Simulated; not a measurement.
# O6CoSbCa2, revPBE: a self-consistent calculation at fixed positions

Program: an electronic-structure code (development build), plane waves with its own PAW datasets. The cell is a known structure type with other elements put in, at an estimated volume. It was generated, and needn't be a real material.

## Input

Lengths are in Å, energies in eV and positions fractional. Keys for the starting density, mixing and convergence are left out.

```yaml
crystal:
  lattice:
    - [0.0, 5.673183, 0.0]
    - [5.673183, 0.0, 0.0]
    - [2.836591, 2.836591, -4.054473]
  atoms:
    - { symbol: O, position: [0.2282, 0.2897, 0.0] }
    - { symbol: O, position: [0.2897, 0.7718, 0.0] }
    - { symbol: O, position: [0.7718, 0.7103, 0.0] }
    - { symbol: O, position: [0.7103, 0.2282, 0.0] }
    - { symbol: Co, position: [0.0, 0.0, 0.0] }
    - { symbol: Sb, position: [0.5, 0.5, 0.0] }
    - { symbol: Ca, position: [0.75, 0.25, 0.5] }
    - { symbol: Ca, position: [0.25, 0.75, 0.5] }
    - { symbol: O, position: [0.2575, 0.2575, 0.485] }
    - { symbol: O, position: [0.7425, 0.7425, 0.515] }
kpoints:
  mp_grid: { grid: [4, 4, 5], shift: [0.5, 0.5, 0.5] }
magnetization:
  spin_polarized: false
scf:
  occupations: { method: fermi_dirac }
  lower_state_search: "off"
hamiltonian:
  pseudopotentials: { kind: paw }
  xc: revpbe
basis:
  ecutwfc: 420
```

## Result

- Free energy: -18674.9129 eV per cell, -1867.4913 eV per atom (its zero depends on the PAW datasets)
- Energy extrapolated to zero smearing: -18674.8483 eV per cell
- Valence electrons: 88
- k-points at the start of the run: 40
- Spin: not polarised

Electrons near each atom are the smooth valence density's integral over a sphere (radii in Å: O 0.95, Co 1.39, Sb 1.40, Ca 1.40). The spheres may overlap, only waves up to 11 Å⁻¹ are summed, and the values aren't ionic charges.

| Atom | Electrons |
|---|---|
| O 1 | 5.70 |
| O 2 | 5.70 |
| O 3 | 5.70 |
| O 4 | 5.70 |
| Co 5 | 16.45 |
| Sb 6 | 14.17 |
| Ca 7 | 8.24 |
| Ca 8 | 8.24 |
| O 9 | 5.70 |
| O 10 | 5.70 |

Long-wave Fourier components of the smooth valence density, as its integral over the cell times exp(-iG·r), in electrons:

| h k l | d, Å | Re | Im |
|---|---|---|---|
| 0 1 0 | 4.649 | 1.49 | 0.00 |
| 0 1 1 | 4.649 | 1.49 | 0.00 |
| 1 0 0 | 4.649 | 1.49 | 0.00 |
| 1 0 1 | 4.649 | 1.49 | 0.00 |
| 0 0 1 | 4.054 | 21.3 | 0.00 |
| 1 1 1 | 4.011 | 20.5 | 0.00 |
| 1 -1 0 | 4.011 | 20.5 | 0.00 |
| 1 -1 1 | 2.852 | 21.8 | 0.00 |
| 1 -1 -1 | 2.852 | 21.8 | 0.00 |
| 1 1 0 | 2.852 | 21.8 | 0.00 |
| 1 1 2 | 2.852 | 21.8 | 0.00 |
| 0 2 1 | 2.837 | 23.7 | 0.00 |
| 2 0 1 | 2.837 | 23.7 | 0.00 |
| 0 1 2 | 2.440 | 4.00 | 0.00 |

This state isn't known to be the ground state.
